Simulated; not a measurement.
# C3Mo, LDA with spin-orbit coupling: a self-consistent calculation at fixed positions

Program: an electronic-structure code (development build), plane waves with its own PAW datasets. The cell is a known structure type with other elements put in, then strained and with its atoms displaced. It was generated, and needn't be a real material.

## Input

Lengths are in Å, energies in eV and positions fractional. Keys for the starting density, mixing and convergence are left out.

```yaml
crystal:
  lattice:
    - [3.171025, 0.032095, 0.086574]
    - [0.032095, 3.306526, -0.040234]
    - [0.086574, -0.040234, 3.238837]
  atoms:
    - { symbol: C, position: [0.049212, 0.519795, 0.460369] }
    - { symbol: C, position: [0.530255, 0.011514, 0.583138] }
    - { symbol: C, position: [0.51644, 0.490428, 0.973365] }
    - { symbol: Mo, position: [0.010745, 0.017434, 0.013058], spin: 2, spin_axis: [0.02672, -0.01242, 0.99957] }
kpoints:
  mp_grid: { grid: [6, 5, 6], shift: [0.5, 0.5, 0.5] }
magnetization:
  noncollinear: true
  spin_orbit: true
scf:
  occupations: { method: cold, width: 0.1698 }
hamiltonian:
  pseudopotentials: { kind: paw_fr }
  xc: lda
basis:
  ecutwfc: 420
```

## Result

- Free energy: -5563.3633 eV per cell, -1390.8408 eV per atom (its zero depends on the PAW datasets)
- Energy extrapolated to zero smearing: -5563.3623 eV per cell
- Valence electrons: 26
- k-points at the start of the run: 180
- Spin: spinor wavefunctions, with every site's spin moment under 0.01 μB

Electrons near each atom are the smooth valence density's integral over a sphere (radii in Å: C 1.06, Mo 1.40). The spheres may overlap, only waves up to 11 Å⁻¹ are summed, and the values aren't ionic charges.

| Atom | Electrons |
|---|---|
| C 1 | 3.58 |
| C 2 | 3.72 |
| C 3 | 3.64 |
| Mo 4 | 13.25 |

Long-wave Fourier components of the smooth valence density, as its integral over the cell times exp(-iG·r), in electrons:

| h k l | d, Å | Re | Im |
|---|---|---|---|
| 0 1 0 | 3.305 | 5.94 | -0.96 |
| 0 0 1 | 3.235 | 6.16 | 0.33 |
| 1 0 0 | 3.167 | 5.65 | -0.55 |
| 0 1 -1 | 2.342 | 4.03 | -1.33 |
| 1 0 1 | 2.327 | 3.56 | -1.86 |
| 1 1 0 | 2.311 | 4.02 | 0.00 |
| 0 1 1 | 2.283 | 3.98 | -0.27 |
| 1 -1 0 | 2.263 | 3.77 | 0.43 |
| 1 0 -1 | 2.204 | 3.80 | 1.69 |
| 1 -1 1 | 1.905 | 6.77 | -0.70 |
| 1 1 1 | 1.900 | 6.48 | -1.78 |
| 1 1 -1 | 1.861 | 6.33 | -0.91 |
| 1 -1 -1 | 1.807 | 5.89 | 0.14 |
| 0 2 0 | 1.653 | 4.70 | -0.78 |

This state isn't known to be the ground state.
